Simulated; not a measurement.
# IrO6Ba2Pr, r2SCAN: a self-consistent calculation at fixed positions

Program: an electronic-structure code (development build), plane waves with its own PAW datasets. The cell is a known structure type with other elements put in, then strained and with its atoms displaced. It was generated, and needn't be a real material.

## Input

Lengths are in Å, energies in eV and positions fractional. Keys for the starting density, mixing and convergence are left out.

```yaml
crystal:
  lattice:
    - [6.069707, 0.009084, -0.006947]
    - [2.998613, 5.344203, 0.045151]
    - [2.987611, 1.812891, 4.996603]
  atoms:
    - { symbol: Ir, position: [0.489481, 0.501718, 0.46227] }
    - { symbol: O, position: [0.698425, 0.736662, 0.299767] }
    - { symbol: O, position: [0.259928, 0.743204, 0.727406] }
    - { symbol: O, position: [0.713605, 0.28512, 0.757002] }
    - { symbol: O, position: [0.2703, 0.258514, 0.702708] }
    - { symbol: O, position: [0.251599, 0.740761, 0.274497] }
    - { symbol: O, position: [0.713683, 0.290101, 0.266755] }
    - { symbol: Ba, position: [0.277154, 0.225875, 0.248196] }
    - { symbol: Ba, position: [0.769624, 0.743775, 0.734166] }
    - { symbol: Pr, position: [0.025149, 0.003179, 0.006253] }
kpoints:
  mp_grid: { grid: [4, 4, 4], shift: [0.5, 0.0, 0.5] }
magnetization:
  spin_polarized: false
scf:
  occupations: { method: fermi_dirac }
  lower_state_search: standard
hamiltonian:
  pseudopotentials: { kind: paw }
  xc: r2scan
basis:
  ecutwfc: 500
```

## Result

- Free energy: -34245.1298 eV per cell, -3424.5130 eV per atom (its zero depends on the PAW datasets)
- Energy extrapolated to zero smearing: -34245.0109 eV per cell
- Valence electrons: 86
- k-points at the start of the run: 32
- Spin: not polarised

Electrons near each atom are the smooth valence density's integral over a sphere (radii in Å: Ir 1.40, O 0.95, Ba 1.40, Pr 1.40). The spheres may overlap, only waves up to 11 Å⁻¹ are summed, and the values aren't ionic charges.

| Atom | Electrons |
|---|---|
| Ir 1 | 16.81 |
| O 2 | 5.67 |
| O 3 | 5.60 |
| O 4 | 5.58 |
| O 5 | 5.72 |
| O 6 | 5.82 |
| O 7 | 5.80 |
| Ba 8 | 7.33 |
| Ba 9 | 7.32 |
| Pr 10 | 10.55 |

Long-wave Fourier components of the smooth valence density, as its integral over the cell times exp(-iG·r), in electrons:

| h k l | d, Å | Re | Im |
|---|---|---|---|
| 1 0 0 | 5.008 | -10.2 | -2.76 |
| 0 1 0 | 5.005 | -7.59 | 0.31 |
| 0 0 1 | 4.983 | -9.87 | -3.32 |
| 1 1 1 | 4.966 | -5.52 | -5.54 |
| 0 1 1 | 4.376 | 20.1 | -0.34 |
| 1 1 0 | 4.304 | 20.6 | -1.27 |
| 1 0 1 | 4.288 | 19.6 | 5.12 |
| 1 -1 0 | 3.077 | 14.2 | -4.35 |
| 1 0 -1 | 3.073 | 14.6 | -3.32 |
| 1 2 1 | 3.064 | 13.2 | 0.56 |
| 1 1 2 | 3.048 | 11.7 | 6.24 |
| 0 1 -1 | 3.041 | 13.7 | -3.51 |
| 2 1 1 | 3.035 | 12.7 | -1.06 |
| 1 -1 -1 | 2.638 | -5.71 | 0.59 |

This state isn't known to be the ground state.
